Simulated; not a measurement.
# H4Ni7, r2SCAN: a self-consistent calculation at fixed positions

Program: an electronic-structure code (development build), plane waves with its own PAW datasets. The cell is a crystal's, with a point defect. It was generated, and needn't be a real material.

## Input

Lengths are in Å, energies in eV and positions fractional. Keys for the starting density, mixing and convergence are left out.

```yaml
crystal:
  lattice:
    - [4.204722, 0.000408, -0.012564]
    - [-2.102008, 3.652234, -0.011223]
    - [-0.020879, -0.033591, 6.962132]
  atoms:
    - { symbol: H, position: [0.328621, 0.645292, 0.557617] }
    - { symbol: H, position: [0.666165, 0.319613, 0.100479] }
    - { symbol: H, position: [0.342908, 0.691993, 0.881009] }
    - { symbol: H, position: [0.697342, 0.361475, 0.443026] }
    - { symbol: Ni, position: [0.014255, 0.045652, 0.517022] }
    - { symbol: Ni, position: [0.010052, 0.996125, 0.012041] }
    - { symbol: Ni, position: [0.137535, 0.329422, 0.238141] }
    - { symbol: Ni, position: [0.690091, 0.845843, 0.259874] }
    - { symbol: Ni, position: [0.854524, 0.659532, 0.785702] }
    - { symbol: Ni, position: [0.163821, 0.797558, 0.260309] }
    - { symbol: Ni, position: [0.342656, 0.16068, 0.727654] }
kpoints:
  mp_grid: { grid: [5, 5, 3], shift: [0.5, 0.5, 0.5] }
magnetization:
  spin_polarized: false
scf:
  occupations: { method: methfessel_paxton, width: 0.0108 }
  lower_state_search: "off"
hamiltonian:
  pseudopotentials: { kind: paw }
  xc: r2scan
basis:
  ecutwfc: 500
```

## Result

- Free energy: -40964.3168 eV per cell, -3724.0288 eV per atom (its zero depends on the PAW datasets)
- Energy extrapolated to zero smearing: -40964.3168 eV per cell
- Valence electrons: 130
- k-points at the start of the run: 38
- Spin: not polarised

Electrons near each atom are the smooth valence density's integral over a sphere (radii in Å: H 0.66, Ni 1.38). The spheres may overlap, only waves up to 11 Å⁻¹ are summed, and the values aren't ionic charges.

| Atom | Electrons |
|---|---|
| H 1 | 0.46 |
| H 2 | 0.48 |
| H 3 | 0.48 |
| H 4 | 0.47 |
| Ni 5 | 18.47 |
| Ni 6 | 18.69 |
| Ni 7 | 19.16 |
| Ni 8 | 18.91 |
| Ni 9 | 18.13 |
| Ni 10 | 18.79 |
| Ni 11 | 18.37 |

Long-wave Fourier components of the smooth valence density, as its integral over the cell times exp(-iG·r), in electrons:

| h k l | d, Å | Re | Im |
|---|---|---|---|
| 0 0 1 | 6.962 | 0.27 | -16.8 |
| 0 1 0 | 3.652 | 33.1 | 9.52 |
| 1 0 0 | 3.644 | 40.8 | -13.0 |
| 1 -1 0 | 3.644 | 42.5 | -10.6 |
| 0 0 2 | 3.481 | -40.3 | -1.46 |
| 0 1 -1 | 3.247 | -15.2 | 11.1 |
| 1 0 -1 | 3.242 | 11.2 | 13.8 |
| 1 -1 -1 | 3.229 | -37.4 | -11.6 |
| 1 -1 1 | 3.228 | 39.3 | 3.07 |
| 0 1 1 | 3.221 | 9.17 | 1.12 |
| 1 0 1 | 3.216 | -4.07 | -6.44 |
| 0 1 -2 | 2.532 | 31.1 | -6.80 |
| 1 0 -2 | 2.530 | 22.5 | 8.02 |
| 1 -1 -2 | 2.518 | 8.07 | 14.9 |

This state isn't known to be the ground state.
